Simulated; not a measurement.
# Pt6S8Cs4, a composed functional: a self-consistent calculation at fixed positions

Program: an electronic-structure code (development build), plane waves with its own PAW datasets. The cell is strained, with displaced atoms. It was generated, and needn't be a real material.

## Input

Lengths are in Å, energies in eV and positions fractional. Keys for the starting density, mixing and convergence are left out.

```yaml
crystal:
  lattice:
    - [0.072534, -6.801685, 3.146561]
    - [5.446698, -0.059252, 3.143726]
    - [-5.555378, 6.884473, 6.346051]
  atoms:
    - { symbol: Pt, position: [0.015027, 0.001399, 0.01145] }
    - { symbol: Pt, position: [0.51218, 0.501386, 0.494075] }
    - { symbol: S, position: [0.212583, 0.817115, 0.497462] }
    - { symbol: S, position: [0.733275, 0.283016, 0.949662] }
    - { symbol: S, position: [0.227253, 0.645189, 0.998678] }
    - { symbol: S, position: [0.764509, 0.174894, 0.52084] }
    - { symbol: S, position: [0.095677, 0.137522, 0.856024] }
    - { symbol: S, position: [0.602302, 0.670088, 0.360088] }
    - { symbol: S, position: [0.419244, 0.30837, 0.63985] }
    - { symbol: S, position: [0.904542, 0.768708, 0.135856] }
    - { symbol: Pt, position: [0.977504, 0.496964, 0.01809] }
    - { symbol: Pt, position: [0.50105, 0.005511, 0.49324] }
    - { symbol: Pt, position: [0.255431, 0.774169, 0.23893] }
    - { symbol: Pt, position: [0.749469, 0.200826, 0.735601] }
    - { symbol: Cs, position: [0.464885, 0.15992, 0.155046] }
    - { symbol: Cs, position: [0.001395, 0.683607, 0.692832] }
    - { symbol: Cs, position: [0.010202, 0.337803, 0.329456] }
    - { symbol: Cs, position: [0.540895, 0.832251, 0.841921] }
kpoints:
  mp_grid: { grid: [3, 3, 2], shift: [0.0, 0.0, 0.5] }
magnetization:
  spin_polarized: false
scf:
  occupations: { method: fermi_dirac }
  lower_state_search: "off"
hamiltonian:
  pseudopotentials: { kind: paw }
  xc: { exchange: { rpbe: 0.43, slater: 0.57 }, correlation: pbe }
basis:
  ecutwfc: 420
```

## Result

- Free energy: -103100.6917 eV per cell, -5727.8162 eV per atom (its zero depends on the PAW datasets)
- Energy extrapolated to zero smearing: -103100.6555 eV per cell
- Valence electrons: 192
- k-points at the start of the run: 9
- Spin: not polarised

Electrons near each atom are the smooth valence density's integral over a sphere (radii in Å: Pt 1.40, S 1.32, Cs 1.40). The spheres may overlap, only waves up to 11 Å⁻¹ are summed, and the values aren't ionic charges.

| Atom | Electrons |
|---|---|
| Pt 1 | 17.07 |
| Pt 2 | 16.98 |
| S 3 | 5.06 |
| S 4 | 5.46 |
| S 5 | 5.33 |
| S 6 | 5.39 |
| S 7 | 5.35 |
| S 8 | 5.39 |
| S 9 | 5.40 |
| S 10 | 5.68 |
| Pt 11 | 17.32 |
| Pt 12 | 16.94 |
| Pt 13 | 16.80 |
| Pt 14 | 17.16 |
| Cs 15 | 6.68 |
| Cs 16 | 6.70 |
| Cs 17 | 6.68 |
| Cs 18 | 6.69 |

Long-wave Fourier components of the smooth valence density, as the integral over the cell of the density times exp(-iG·r), in electrons:

| h k l | d, Å | Re | Im |
|---|---|---|---|
| 0 0 1 | 10.222 | 1.44 | -1.42 |
| 1 0 0 | 6.939 | 1.35 | 2.43 |
| 1 0 -1 | 6.806 | 89.1 | -2.30 |
| 0 1 0 | 6.101 | 7.80 | 0.43 |
| 0 1 -1 | 5.455 | -22.8 | -2.52 |
| 1 1 -1 | 5.215 | 6.88 | -6.48 |
| 0 0 2 | 5.111 | 30.9 | -5.25 |
| 1 1 0 | 5.078 | 28.2 | 0.87 |
| 1 0 1 | 5.058 | 29.6 | -4.07 |
| 0 1 1 | 5.047 | 27.6 | 8.28 |
| 1 0 -2 | 4.906 | 0.97 | 7.87 |
| 1 1 -2 | 4.307 | -34.8 | -2.63 |
| 1 -1 0 | 4.207 | -34.3 | -4.19 |
| 0 1 -2 | 4.099 | -3.97 | -1.92 |

This state isn't known to be the ground state.
